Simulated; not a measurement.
# In2Br2, a composed functional: a self-consistent calculation at fixed positions

Program: an electronic-structure code (development build), plane waves with its own PAW datasets. The cell matches entry 9008982 of the Crystallography Open Database, at 1.014 times its volume per atom.

## Input

Lengths are in Å, energies in eV and positions fractional. Keys for the starting density, mixing and convergence are left out.

```yaml
crystal:
  lattice:
    - [2.24052812, 6.22424741, 0.0]
    - [2.24052812, -6.22424741, 0.0]
    - [0.0, 0.0, -4.75233095]
  atoms:
    - { symbol: In, position: [0.386, 0.614, 0.75] }
    - { symbol: In, position: [0.614, 0.386, 0.25] }
    - { symbol: Br, position: [0.16, 0.84, 0.75] }
    - { symbol: Br, position: [0.84, 0.16, 0.25] }
kpoints:
  mp_grid: { grid: [4, 4, 4], shift: [0.0, 0.0, 0.0] }
magnetization:
  spin_polarized: false
scf:
  occupations: { method: tetrahedron }
  lower_state_search: "off"
hamiltonian:
  pseudopotentials: { kind: paw }
  xc: { exchange: { rpw86: 0.13, b88: 0.87 }, correlation: pbe }
basis:
  ecutwfc: 420
```

## Result

- Free energy: -16840.4434 eV per cell, -4210.1109 eV per atom (its zero depends on the PAW datasets)
- Valence electrons: 40
- k-points at the start of the run: 21
- Spin: not polarised

Electrons near each atom are the smooth valence density's integral over a sphere (radii in Å: In 1.40, Br 1.40). The spheres may overlap, only waves up to 11 Å⁻¹ are summed, and the values aren't ionic charges.

| Atom | Electrons |
|---|---|
| In 1 | 11.26 |
| In 2 | 11.26 |
| Br 3 | 6.06 |
| Br 4 | 6.06 |

Long-wave Fourier components of the smooth valence density, as its integral over the cell times exp(-iG·r), in electrons:

| h k l | d, Å | Re | Im |
|---|---|---|---|
| 1 -1 0 | 6.224 | -1.77 | 0.00 |
| 0 1 0 | 4.216 | -9.55 | 0.00 |
| 1 0 0 | 4.216 | -9.55 | 0.00 |
| 1 -1 1 | 3.777 | -10.3 | 0.00 |
| 1 -1 -1 | 3.777 | 10.3 | 0.00 |
| 0 1 1 | 3.154 | -15.6 | 0.00 |
| 0 1 -1 | 3.154 | 15.6 | 0.00 |
| 1 0 1 | 3.154 | 15.6 | 0.00 |
| 1 0 -1 | 3.154 | -15.6 | 0.00 |
| 2 -2 0 | 3.112 | -18.7 | 0.00 |
| 1 -2 0 | 3.045 | 2.38 | 0.00 |
| 2 -1 0 | 3.045 | 2.38 | 0.00 |
| 2 -2 1 | 2.603 | -6.94 | 0.00 |
| 2 -2 -1 | 2.603 | 6.94 | 0.00 |

This state isn't known to be the ground state.
